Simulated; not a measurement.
# LiBr2, r2SCAN: a self-consistent calculation at fixed positions

Program: an electronic-structure code (development build), plane waves with its own PAW datasets. The cell is a known structure type with other elements put in, at an estimated volume. It was generated, and needn't be a real material.

## Input

Lengths are in Å, energies in eV and positions fractional. Keys for the starting density, mixing and convergence are left out.

```yaml
crystal:
  lattice:
    - [3.811658, 0.0, 0.0]
    - [-1.905829, 3.300995, 0.0]
    - [0.0, 0.0, 6.288427]
  atoms:
    - { symbol: Li, position: [0.0, 0.0, 0.0] }
    - { symbol: Br, position: [0.33333, 0.66667, 0.25] }
    - { symbol: Br, position: [0.66667, 0.33333, 0.75] }
kpoints:
  mp_grid: { grid: [5, 5, 3], shift: [0.0, 0.0, 0.0] }
magnetization:
  spin_polarized: false
scf:
  occupations: { method: methfessel_paxton, width: 0.0199 }
  lower_state_search: "off"
hamiltonian:
  pseudopotentials: { kind: paw }
  xc: r2scan
basis:
  ecutwfc: 500
```

## Result

- Free energy: -5793.3458 eV per cell, -1931.1153 eV per atom (its zero depends on the PAW datasets)
- Energy extrapolated to zero smearing: -5793.3457 eV per cell
- Valence electrons: 17
- k-points at the start of the run: 12
- Spin: not polarised

Electrons near each atom are the smooth valence density's integral over a sphere (radii in Å: Li 1.40, Br 1.40). The spheres may overlap, only waves up to 11 Å⁻¹ are summed, and the values aren't ionic charges.

| Atom | Electrons |
|---|---|
| Li 1 | 2.59 |
| Br 2 | 5.93 |
| Br 3 | 5.93 |

Long-wave Fourier components of the smooth valence density, as its integral over the cell times exp(-iG·r), in electrons:

| h k l | d, Å | Re | Im |
|---|---|---|---|
| 0 0 1 | 6.288 | 2.47 | 0.00 |
| 1 0 0 | 3.301 | -1.45 | 0.00 |
| 0 1 0 | 3.301 | -1.45 | 0.00 |
| 1 -1 0 | 3.301 | -1.45 | 0.00 |
| 0 0 2 | 3.144 | -4.23 | 0.00 |
| 1 0 1 | 2.923 | -2.90 | 0.00 |
| 1 0 -1 | 2.923 | 6.40 | 0.00 |
| 1 -1 1 | 2.923 | 6.40 | 0.00 |
| 1 -1 -1 | 2.923 | -2.90 | 0.00 |
| 0 1 1 | 2.923 | 6.40 | 0.00 |
| 0 1 -1 | 2.923 | -2.90 | 0.00 |
| 1 0 2 | 2.277 | 2.88 | 0.00 |
| 1 0 -2 | 2.277 | 2.99 | 0.00 |
| 0 1 2 | 2.277 | 2.99 | 0.00 |

This state isn't known to be the ground state.
